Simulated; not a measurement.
# EuLu2Cu2Te6, PBE: a self-consistent calculation at fixed positions

Program: an electronic-structure code (development build), plane waves with its own PAW datasets. The cell is a crystal's, with a point defect. It was generated, and needn't be a real material.

## Input

Lengths are in Å, energies in eV and positions fractional. Keys for the starting density, mixing and convergence are left out.

```yaml
crystal:
  lattice:
    - [4.412561, 0.031421, 0.010054]
    - [2.154002, -7.111614, 0.103838]
    - [-0.026031, 0.153774, -11.183506]
  atoms:
    - { symbol: Eu, position: [0.769004, 0.493668, 0.733354] }
    - { symbol: Lu, position: [0.008286, 0.987052, 0.993824] }
    - { symbol: Lu, position: [0.989967, 0.99755, 0.512339] }
    - { symbol: Cu, position: [0.4787, 0.059047, 0.75823] }
    - { symbol: Cu, position: [0.504071, 0.944748, 0.239038] }
    - { symbol: Te, position: [0.076598, 0.847308, 0.750544] }
    - { symbol: Te, position: [0.95341, 0.144514, 0.250862] }
    - { symbol: Te, position: [0.359146, 0.278923, 0.954235] }
    - { symbol: Te, position: [0.65579, 0.727386, 0.445561] }
    - { symbol: Te, position: [0.644356, 0.720672, 0.052661] }
    - { symbol: Te, position: [0.355769, 0.270956, 0.556094] }
kpoints:
  mp_grid: { grid: [4, 3, 2], shift: [0.0, 0.0, 0.5] }
magnetization:
  spin_polarized: false
scf:
  occupations: { method: fermi_dirac }
  lower_state_search: "off"
hamiltonian:
  pseudopotentials: { kind: paw }
  xc: pbe
basis:
  ecutwfc: 420
```

## Result

- Free energy: -93363.6949 eV per cell, -8487.6086 eV per atom (its zero depends on the PAW datasets)
- Energy extrapolated to zero smearing: -93363.1638 eV per cell
- Valence electrons: 201
- k-points at the start of the run: 12
- Spin: not polarised

Electrons near each atom are the smooth valence density's integral over a sphere (radii in Å: Eu 1.40, Lu 1.40, Cu 1.40, Te 1.40). The spheres may overlap, only waves up to 11 Å⁻¹ are summed, and the values aren't ionic charges.

| Atom | Electrons |
|---|---|
| Eu 1 | 14.61 |
| Lu 2 | 22.81 |
| Lu 3 | 22.84 |
| Cu 4 | 18.41 |
| Cu 5 | 18.42 |
| Te 6 | 14.28 |
| Te 7 | 14.14 |
| Te 8 | 14.12 |
| Te 9 | 14.12 |
| Te 10 | 14.15 |
| Te 11 | 14.17 |

Long-wave Fourier components of the smooth valence density, as its integral over the cell times exp(-iG·r), in electrons:

| h k l | d, Å | Re | Im |
|---|---|---|---|
| 0 0 1 | 11.180 | 0.96 | 18.2 |
| 0 1 0 | 7.125 | 72.4 | 1.71 |
| 0 1 -1 | 6.085 | -6.07 | 13.5 |
| 0 1 1 | 5.934 | 10.5 | -10.5 |
| 0 0 2 | 5.590 | 11.1 | -6.07 |
| 0 1 -2 | 4.458 | 1.49 | 1.38 |
| 0 1 2 | 4.340 | 0.79 | 2.82 |
| 1 0 0 | 4.232 | 1.87 | 9.07 |
| 1 1 0 | 4.197 | -4.99 | -11.9 |
| 1 0 1 | 3.963 | 8.40 | -1.20 |
| 1 0 -1 | 3.954 | -14.5 | -6.93 |
| 1 1 -1 | 3.946 | 19.7 | -2.18 |
| 1 1 1 | 3.913 | -20.4 | 2.07 |
| 0 0 3 | 3.727 | 0.34 | -4.86 |

This state isn't known to be the ground state.
